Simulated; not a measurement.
# In4Fe4O12, PBE +U: a self-consistent calculation at fixed positions

Program: an electronic-structure code (development build), plane waves with its own PAW datasets. The cell matches entry 2009424 of the Crystallography Open Database, at 0.976 times its volume per atom.

## Input

Lengths are in Å, energies in eV and positions fractional. Keys for the starting density, mixing and convergence are left out.

```yaml
crystal:
  lattice:
    - [3.29959973, 0.0, 0.0]
    - [-3.29959973, 5.71508129, 0.0]
    - [0.0, 0.0, 12.07473001]
  atoms:
    - { symbol: In, position: [0.0, 0.0, 0.0] }
    - { symbol: In, position: [0.0, 0.5, 0.0] }
    - { symbol: In, position: [0.0, 0.0, 0.5] }
    - { symbol: In, position: [0.0, 0.5, 0.5] }
    - { symbol: Fe, position: [0.66667, 0.166665, 0.25], spin: 4.0 }
    - { symbol: Fe, position: [0.66667, 0.666665, 0.25], spin: 4.0 }
    - { symbol: Fe, position: [0.33333, 0.333335, 0.75], spin: 4.0 }
    - { symbol: Fe, position: [0.33333, 0.833335, 0.75], spin: 4.0 }
    - { symbol: O, position: [0.66667, 0.166665, 0.085] }
    - { symbol: O, position: [0.66667, 0.666665, 0.085] }
    - { symbol: O, position: [0.33333, 0.333335, 0.585] }
    - { symbol: O, position: [0.33333, 0.833335, 0.585] }
    - { symbol: O, position: [0.66667, 0.166665, 0.415] }
    - { symbol: O, position: [0.66667, 0.666665, 0.415] }
    - { symbol: O, position: [0.33333, 0.333335, 0.915] }
    - { symbol: O, position: [0.33333, 0.833335, 0.915] }
    - { symbol: O, position: [0.0, 0.0, 0.25] }
    - { symbol: O, position: [0.0, 0.5, 0.25] }
    - { symbol: O, position: [0.0, 0.0, 0.75] }
    - { symbol: O, position: [0.0, 0.5, 0.75] }
kpoints:
  mp_grid: { grid: [6, 3, 2], shift: [0.0, 0.0, 0.5] }
magnetization:
  spin_polarized: true
scf:
  occupations: { method: methfessel_paxton, width: 0.0122 }
hamiltonian:
  pseudopotentials: { kind: paw }
  xc: pbe
  hubbard: { projectors: atomic, sites: [{ species: Fe, l: d, u_eff: 1.42 }] }
basis:
  ecutwfc: 420
```

## Result

- Free energy: -47117.3309 eV per cell, -2355.8665 eV per atom (its zero depends on the PAW datasets)
- Energy extrapolated to zero smearing: -47117.3309 eV per cell
- Valence electrons: 188
- k-points at the start of the run: 18 (the crystal's symmetry wasn't imposed)
- Spin: collinear
- Total spin moment of the cell: about 0.0 μB

Electrons near each atom are the smooth valence density's integral over a sphere (radii in Å: In 1.40, Fe 1.40, O 0.95). The spheres may overlap, only waves up to 11 Å⁻¹ are summed, and the values aren't ionic charges. The spin moments are the program's own, from other spheres that don't overlap.

| Atom | Electrons | Spin moment, μB |
|---|---|---|
| In 1 | 11.71 | 0.00 |
| In 2 | 11.71 | 0.00 |
| In 3 | 11.71 | 0.00 |
| In 4 | 11.71 | 0.00 |
| Fe 5 | 16.15 | 3.51 |
| Fe 6 | 16.15 | -3.51 |
| Fe 7 | 16.15 | -3.51 |
| Fe 8 | 16.15 | 3.51 |
| O 9 | 5.73 | 0.07 |
| O 10 | 5.73 | -0.07 |
| O 11 | 5.73 | -0.07 |
| O 12 | 5.73 | 0.07 |
| O 13 | 5.73 | 0.07 |
| O 14 | 5.73 | -0.07 |
| O 15 | 5.73 | -0.07 |
| O 16 | 5.73 | 0.07 |
| O 17 | 5.75 | 0.09 |
| O 18 | 5.75 | -0.09 |
| O 19 | 5.75 | 0.09 |
| O 20 | 5.75 | -0.09 |

Long-wave Fourier components of the smooth valence density, as its integral over the cell times exp(-iG·r), in electrons:

| h k l | d, Å | Re | Im |
|---|---|---|---|
| 0 0 2 | 6.037 | -14.1 | 0.00 |
| 0 0 4 | 3.019 | 73.7 | 0.00 |
| 0 2 0 | 2.857 | 7.06 | 0.00 |
| 1 0 0 | 2.857 | 7.12 | 0.00 |
| 1 -2 0 | 2.857 | 7.11 | 0.00 |
| 0 2 1 | 2.781 | -52.4 | 0.00 |
| 0 2 -1 | 2.781 | 52.4 | 0.00 |
| 1 0 1 | 2.781 | 52.4 | 0.00 |
| 1 0 -1 | 2.781 | -52.4 | 0.00 |
| 1 -2 1 | 2.781 | -52.4 | 0.00 |
| 1 -2 -1 | 2.781 | 52.4 | 0.00 |
| 0 2 2 | 2.583 | 22.8 | 0.00 |
| 0 2 -2 | 2.583 | 22.8 | 0.00 |
| 1 0 2 | 2.583 | 22.8 | 0.00 |

This state isn't known to be the ground state.
